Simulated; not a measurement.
# Ti4O6, r2SCAN: a self-consistent calculation at fixed positions

Program: an electronic-structure code (development build), plane waves with its own PAW datasets. The cell is strained, with displaced atoms. It was generated, and needn't be a real material.

## Input

Lengths are in Å, energies in eV and positions fractional. Keys for the starting density, mixing and convergence are left out.

```yaml
crystal:
  lattice:
    - [5.06482322, -0.05653427, -0.04002557]
    - [2.72377163, 4.41492537, 0.00514544]
    - [2.72302029, 1.56659725, 4.09939352]
  atoms:
    - { symbol: Ti, position: [0.08065904, 0.10296295, 0.10540236], spin: 1.0 }
    - { symbol: Ti, position: [0.40870988, 0.39304402, 0.4108815], spin: 1.0 }
    - { symbol: Ti, position: [0.90067725, 0.88654887, 0.89637511], spin: 1.0 }
    - { symbol: Ti, position: [0.59724728, 0.60178374, 0.59201406], spin: 1.0 }
    - { symbol: O, position: [0.72067024, 0.79256452, 0.24787009] }
    - { symbol: O, position: [0.26656666, 0.69111778, 0.79515881] }
    - { symbol: O, position: [0.80383328, 0.23822936, 0.70270004] }
    - { symbol: O, position: [0.29148158, 0.20720216, 0.75854229] }
    - { symbol: O, position: [0.74699981, 0.29884453, 0.21703482] }
    - { symbol: O, position: [0.20768617, 0.75706581, 0.28768953] }
kpoints:
  mp_grid: { grid: [5, 4, 5], shift: [0.5, 0.5, 0.0] }
magnetization:
  spin_polarized: true
scf:
  occupations: { method: fermi_dirac, width: 0.1097 }
hamiltonian:
  pseudopotentials: { kind: paw }
  xc: r2scan
basis:
  ecutwfc: 500
```

## Result

- Free energy: -13400.6429 eV per cell, -1340.0643 eV per atom (its zero depends on the PAW datasets)
- Energy extrapolated to zero smearing: -13400.6184 eV per cell
- Valence electrons: 84
- k-points at the start of the run: 50
- Spin: collinear, with every site's spin moment under 0.01 μB

Electrons near each atom are the smooth valence density's integral over a sphere (radii in Å: Ti 1.40, O 0.95). The spheres may overlap, only waves up to 11 Å⁻¹ are summed, and the values aren't ionic charges.

| Atom | Electrons |
|---|---|
| Ti 1 | 16.83 |
| Ti 2 | 16.56 |
| Ti 3 | 16.26 |
| Ti 4 | 16.68 |
| O 5 | 6.69 |
| O 6 | 6.65 |
| O 7 | 6.49 |
| O 8 | 6.65 |
| O 9 | 6.83 |
| O 10 | 6.53 |

Long-wave Fourier components of the smooth valence density, as its integral over the cell times exp(-iG·r), in electrons:

| h k l | d, Å | Re | Im |
|---|---|---|---|
| 1 1 1 | 4.242 | -1.89 | -0.55 |
| 0 1 0 | 4.135 | -0.36 | 0.15 |
| 0 0 1 | 4.111 | -0.80 | -0.10 |
| 1 0 0 | 4.092 | 0.38 | 1.15 |
| 0 1 1 | 3.664 | 19.0 | 0.46 |
| 1 1 0 | 3.553 | 19.9 | 0.51 |
| 1 0 1 | 3.553 | 21.4 | -1.17 |
| 1 2 1 | 2.592 | -28.5 | -0.59 |
| 1 1 2 | 2.580 | -27.8 | -0.93 |
| 2 1 1 | 2.531 | -26.9 | -0.93 |
| 1 -1 0 | 2.522 | 18.0 | 0.53 |
| 1 0 -1 | 2.511 | 16.6 | 0.41 |
| 0 1 -1 | 2.494 | 16.8 | 1.23 |
| 1 2 2 | 2.234 | 0.24 | -1.63 |

This state isn't known to be the ground state.
